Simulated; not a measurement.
# K4H4O4, r2SCAN: a self-consistent calculation at fixed positions

Program: an electronic-structure code (development build), plane waves with its own PAW datasets. The cell is strained, with displaced atoms. It was generated, and needn't be a real material.

## Input

Lengths are in Å, energies in eV and positions fractional. Keys for the starting density, mixing and convergence are left out.

```yaml
crystal:
  lattice:
    - [5.784801, 0.230654, -0.053648]
    - [0.15403, 3.991722, 0.054157]
    - [-2.698619, -0.005516, 7.724235]
  atoms:
    - { symbol: K, position: [0.772872, 0.269669, 0.058056] }
    - { symbol: K, position: [0.783676, 0.783894, 0.460934] }
    - { symbol: K, position: [0.212821, 0.742089, 0.923696] }
    - { symbol: K, position: [0.244209, 0.262715, 0.548131] }
    - { symbol: H, position: [0.309038, 0.137792, 0.237304] }
    - { symbol: H, position: [0.170831, 0.628946, 0.249639] }
    - { symbol: H, position: [0.694297, 0.88847, 0.758732] }
    - { symbol: H, position: [0.813104, 0.417117, 0.731711] }
    - { symbol: O, position: [0.460374, 0.271594, 0.223818] }
    - { symbol: O, position: [0.049455, 0.753035, 0.283582] }
    - { symbol: O, position: [0.547897, 0.744667, 0.785686] }
    - { symbol: O, position: [0.933714, 0.216471, 0.710006] }
kpoints:
  mp_grid: { grid: [4, 5, 3], shift: [0.0, 0.0, 0.0] }
magnetization:
  spin_polarized: false
scf:
  occupations: { method: fermi_dirac }
  lower_state_search: "off"
hamiltonian:
  pseudopotentials: { kind: paw }
  xc: r2scan
basis:
  ecutwfc: 500
```

## Result

- Free energy: -8513.3548 eV per cell, -709.4462 eV per atom (its zero depends on the PAW datasets)
- Energy extrapolated to zero smearing: -8513.3548 eV per cell
- Valence electrons: 64
- k-points at the start of the run: 31
- Spin: not polarised

Electrons near each atom are the smooth valence density's integral over a sphere (radii in Å: K 1.40, H 0.66, O 0.95). The spheres may overlap, only waves up to 11 Å⁻¹ are summed, and the values aren't ionic charges.

| Atom | Electrons |
|---|---|
| K 1 | 7.86 |
| K 2 | 7.89 |
| K 3 | 7.86 |
| K 4 | 7.86 |
| H 5 | 0.80 |
| H 6 | 1.13 |
| H 7 | 0.74 |
| H 8 | 0.83 |
| O 9 | 5.67 |
| O 10 | 5.85 |
| O 11 | 5.65 |
| O 12 | 5.73 |

Long-wave Fourier components of the smooth valence density, as the integral over the cell of the density times exp(-iG·r), in electrons:

| h k l | d, Å | Re | Im |
|---|---|---|---|
| 0 0 1 | 7.697 | -1.24 | 1.09 |
| 1 0 0 | 5.429 | 4.22 | 0.89 |
| 1 0 -1 | 5.379 | -3.71 | 0.41 |
| 0 1 0 | 3.981 | -0.01 | 0.14 |
| 1 0 1 | 3.862 | -4.25 | 0.21 |
| 0 0 2 | 3.848 | -3.18 | 0.38 |
| 1 0 -2 | 3.808 | 0.04 | 0.52 |
| 0 1 1 | 3.577 | -3.73 | 1.37 |
| 0 1 -1 | 3.497 | -0.17 | -0.83 |
| 1 1 0 | 3.346 | 1.86 | 3.52 |
| 1 1 -1 | 3.301 | 0.47 | -3.15 |
| 1 -1 -1 | 3.108 | -0.42 | -1.19 |
| 1 -1 0 | 3.091 | 0.48 | -0.20 |
| 2 0 -1 | 2.886 | -0.15 | -1.01 |

This state isn't known to be the ground state.
